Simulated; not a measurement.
# Se2Tl6Pb2, a composed functional: a self-consistent calculation at fixed positions

Program: an electronic-structure code (development build), plane waves with its own PAW datasets. The cell is a known structure type with other elements put in, at an estimated volume. It was generated, and needn't be a real material.

## Input

Lengths are in Å, energies in eV and positions fractional. Keys for the starting density, mixing and convergence are left out.

```yaml
crystal:
  lattice:
    - [5.506405, 0.0, 0.0]
    - [0.0, 6.683411, 0.0]
    - [-2.265428, 0.0, 7.697269]
  atoms:
    - { symbol: Se, position: [0.0859, 0.75, 0.1622] }
    - { symbol: Se, position: [0.9141, 0.25, 0.8378] }
    - { symbol: Tl, position: [0.7068, 0.75, 0.1267] }
    - { symbol: Tl, position: [0.2932, 0.25, 0.8733] }
    - { symbol: Pb, position: [0.6389, 0.25, 0.3018] }
    - { symbol: Pb, position: [0.3611, 0.75, 0.6982] }
    - { symbol: Tl, position: [0.1991, 0.5144, 0.3322] }
    - { symbol: Tl, position: [0.8009, 0.0144, 0.6678] }
    - { symbol: Tl, position: [0.8009, 0.4856, 0.6678] }
    - { symbol: Tl, position: [0.1991, 0.9856, 0.3322] }
kpoints:
  mp_grid: { grid: [4, 3, 3], shift: [0.0, 0.5, 0.5] }
magnetization:
  spin_polarized: false
scf:
  occupations: { method: fermi_dirac }
  lower_state_search: "off"
hamiltonian:
  pseudopotentials: { kind: paw }
  xc: { exchange: r2scan, correlation: pbesol }
total_charge: -1
basis:
  ecutwfc: 500
```

## Result

- Free energy: -103644.0599 eV per cell, -10364.4060 eV per atom (its zero depends on the PAW datasets)
- Energy extrapolated to zero smearing: -103643.9915 eV per cell
- Valence electrons: 139
- k-points at the start of the run: 14
- Spin: not polarised

Electrons near each atom are the smooth valence density's integral over a sphere (radii in Å: Se 1.40, Tl 1.40, Pb 1.40). The spheres may overlap, only waves up to 11 Å⁻¹ are summed, and the values aren't ionic charges.

| Atom | Electrons |
|---|---|
| Se 1 | 16.96 |
| Se 2 | 16.96 |
| Tl 3 | 11.86 |
| Tl 4 | 11.86 |
| Pb 5 | 12.05 |
| Pb 6 | 12.05 |
| Tl 7 | 11.83 |
| Tl 8 | 11.83 |
| Tl 9 | 11.83 |
| Tl 10 | 11.83 |

Long-wave Fourier components of the smooth valence density, as its integral over the cell times exp(-iG·r), in electrons:

| h k l | d, Å | Re | Im |
|---|---|---|---|
| 0 0 1 | 7.697 | 0.91 | 0.00 |
| 1 0 0 | 5.282 | 16.7 | 0.00 |
| 1 0 -1 | 5.075 | 22.3 | 0.00 |
| 0 1 1 | 5.046 | 20.2 | 0.00 |
| 0 1 -1 | 5.046 | -20.2 | 0.00 |
| 1 1 0 | 4.144 | 13.9 | 0.00 |
| 1 -1 0 | 4.144 | -13.9 | 0.00 |
| 1 1 -1 | 4.042 | -38.9 | 0.00 |
| 1 -1 -1 | 4.042 | 38.9 | 0.00 |
| 1 0 1 | 3.875 | -7.81 | 0.00 |
| 0 0 2 | 3.849 | -43.8 | 0.00 |
| 1 0 -2 | 3.638 | -29.0 | 0.00 |
| 1 1 1 | 3.352 | 15.6 | 0.00 |
| 1 -1 1 | 3.352 | -15.6 | 0.00 |

This state isn't known to be the ground state.
